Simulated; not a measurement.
# KP, r2SCAN: a self-consistent calculation at fixed positions

Program: an electronic-structure code (development build), plane waves with its own PAW datasets. The cell is a known structure type with other elements put in, at an estimated volume, with no exact symmetry. It was generated, and needn't be a real material.

## Input

Lengths are in Å, energies in eV and positions fractional. Keys for the starting density, mixing and convergence are left out.

```yaml
crystal:
  lattice:
    - [0.0508707, 2.7883196, 2.86693961]
    - [2.82344516, 0.04431694, 2.87349337]
    - [2.78014703, 2.75157624, 0.08761406]
  atoms:
    - { symbol: K, position: [0.072958, 0.043974, 0.993236] }
    - { symbol: P, position: [0.513789, 0.523402, 0.489395] }
kpoints:
  mp_grid: { grid: [6, 6, 6], shift: [0.0, 0.5, 0.0] }
magnetization:
  spin_polarized: false
scf:
  occupations: { method: fermi_dirac, width: 0.0337 }
  lower_state_search: "off"
hamiltonian:
  pseudopotentials: { kind: paw }
  xc: r2scan
basis:
  ecutwfc: 500
```

## Result

- Free energy: -2298.5475 eV per cell, -1149.2737 eV per atom (its zero depends on the PAW datasets)
- Energy extrapolated to zero smearing: -2298.5368 eV per cell
- Valence electrons: 14
- k-points at the start of the run: 108
- Spin: not polarised

Electrons near each atom are the smooth valence density's integral over a sphere (radii in Å: K 1.40, P 1.39). The spheres may overlap, only waves up to 11 Å⁻¹ are summed, and the values aren't ionic charges.

| Atom | Electrons |
|---|---|
| K 1 | 8.17 |
| P 2 | 4.23 |

Long-wave Fourier components of the smooth valence density, as its integral over the cell times exp(-iG·r), in electrons:

| h k l | d, Å | Re | Im |
|---|---|---|---|
| 1 1 1 | 3.283 | 2.15 | -3.13 |
| 0 1 0 | 3.214 | 3.16 | -1.16 |
| 1 0 0 | 3.205 | 2.80 | -2.19 |
| 0 0 1 | 3.150 | 3.33 | 0.09 |
| 1 1 0 | 2.824 | 5.02 | -3.51 |
| 0 1 1 | 2.775 | 5.97 | -1.18 |
| 1 0 1 | 2.747 | 5.66 | -1.86 |
| 1 2 1 | 2.014 | 1.98 | -2.54 |
| 2 1 1 | 1.998 | 1.48 | -2.75 |
| 1 1 2 | 1.954 | 2.49 | -1.72 |
| 1 -1 0 | 1.950 | 3.01 | -0.49 |
| 1 0 -1 | 1.947 | 2.71 | -1.38 |
| 0 1 -1 | 1.941 | 2.91 | -0.93 |
| 2 2 1 | 1.726 | 0.33 | -2.15 |

This state isn't known to be the ground state.
